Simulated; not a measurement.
# O6EuTa2, r2SCAN: a self-consistent calculation at fixed positions

Program: an electronic-structure code (development build), plane waves with its own PAW datasets. The cell is disordered. It was generated, and needn't be a real material.

## Input

Lengths are in Å, energies in eV and positions fractional. Keys for the starting density, mixing and convergence are left out.

```yaml
crystal:
  lattice:
    - [4.857508, 0.649799, 0.205827]
    - [-0.604893, 4.866208, 0.175228]
    - [-0.036023, 0.289312, 5.377246]
  atoms:
    - { symbol: O, position: [0.431626, 0.839467, 0.891933] }
    - { symbol: O, position: [0.982447, 0.132071, 0.428198] }
    - { symbol: O, position: [0.755098, 0.083676, 0.691465] }
    - { symbol: O, position: [0.354703, 0.131576, 0.69309] }
    - { symbol: Eu, position: [0.773622, 0.444042, 0.010693] }
    - { symbol: O, position: [0.271009, 0.579634, 0.089202] }
    - { symbol: O, position: [0.215148, 0.133342, 0.999176] }
    - { symbol: Ta, position: [0.065702, 0.603931, 0.499035] }
    - { symbol: Ta, position: [0.55324, 0.92679, 0.334779] }
kpoints:
  mp_grid: { grid: [4, 4, 4], shift: [0.5, 0.0, 0.5] }
magnetization:
  spin_polarized: false
scf:
  occupations: { method: gaussian, width: 0.0538 }
  lower_state_search: standard
hamiltonian:
  pseudopotentials: { kind: paw }
  xc: r2scan
basis:
  ecutwfc: 500
```

## Result

- Free energy: -32053.6948 eV per cell, -3561.5216 eV per atom (its zero depends on the PAW datasets)
- Energy extrapolated to zero smearing: -32053.6856 eV per cell
- Valence electrons: 79
- k-points at the start of the run: 32
- Spin: not polarised

Electrons near each atom are the smooth valence density's integral over a sphere (radii in Å: O 0.95, Eu 1.40, Ta 1.40). The spheres may overlap, only waves up to 11 Å⁻¹ are summed, and the values aren't ionic charges.

| Atom | Electrons |
|---|---|
| O 1 | 5.44 |
| O 2 | 5.48 |
| O 3 | 5.44 |
| O 4 | 5.43 |
| Eu 5 | 14.69 |
| O 6 | 5.49 |
| O 7 | 5.41 |
| Ta 8 | 10.74 |
| Ta 9 | 10.78 |

Long-wave Fourier components of the smooth valence density, as the integral over the cell of the density times exp(-iG·r), in electrons:

| h k l | d, Å | Re | Im |
|---|---|---|---|
| 0 0 1 | 5.359 | 3.97 | -1.44 |
| 1 0 0 | 4.901 | -0.47 | 1.29 |
| 0 1 0 | 4.887 | 2.11 | -1.79 |
| 0 1 1 | 3.783 | -6.19 | 0.29 |
| 1 0 1 | 3.694 | -6.94 | 0.58 |
| 1 0 -1 | 3.544 | -8.55 | 2.43 |
| 1 1 0 | 3.473 | -7.97 | -9.26 |
| 0 1 -1 | 3.460 | -16.8 | -7.62 |
| 1 -1 0 | 3.448 | -17.5 | 2.08 |
| 1 1 1 | 3.046 | 4.37 | -16.7 |
| 1 -1 -1 | 2.946 | -4.02 | -9.27 |
| 1 -1 1 | 2.856 | 7.26 | -8.20 |
| 1 1 -1 | 2.798 | 5.66 | -16.0 |
| 0 0 2 | 2.679 | 14.6 | 2.13 |

This state isn't known to be the ground state. Spin polarisation was switched off, and a magnetic state may lie much lower.
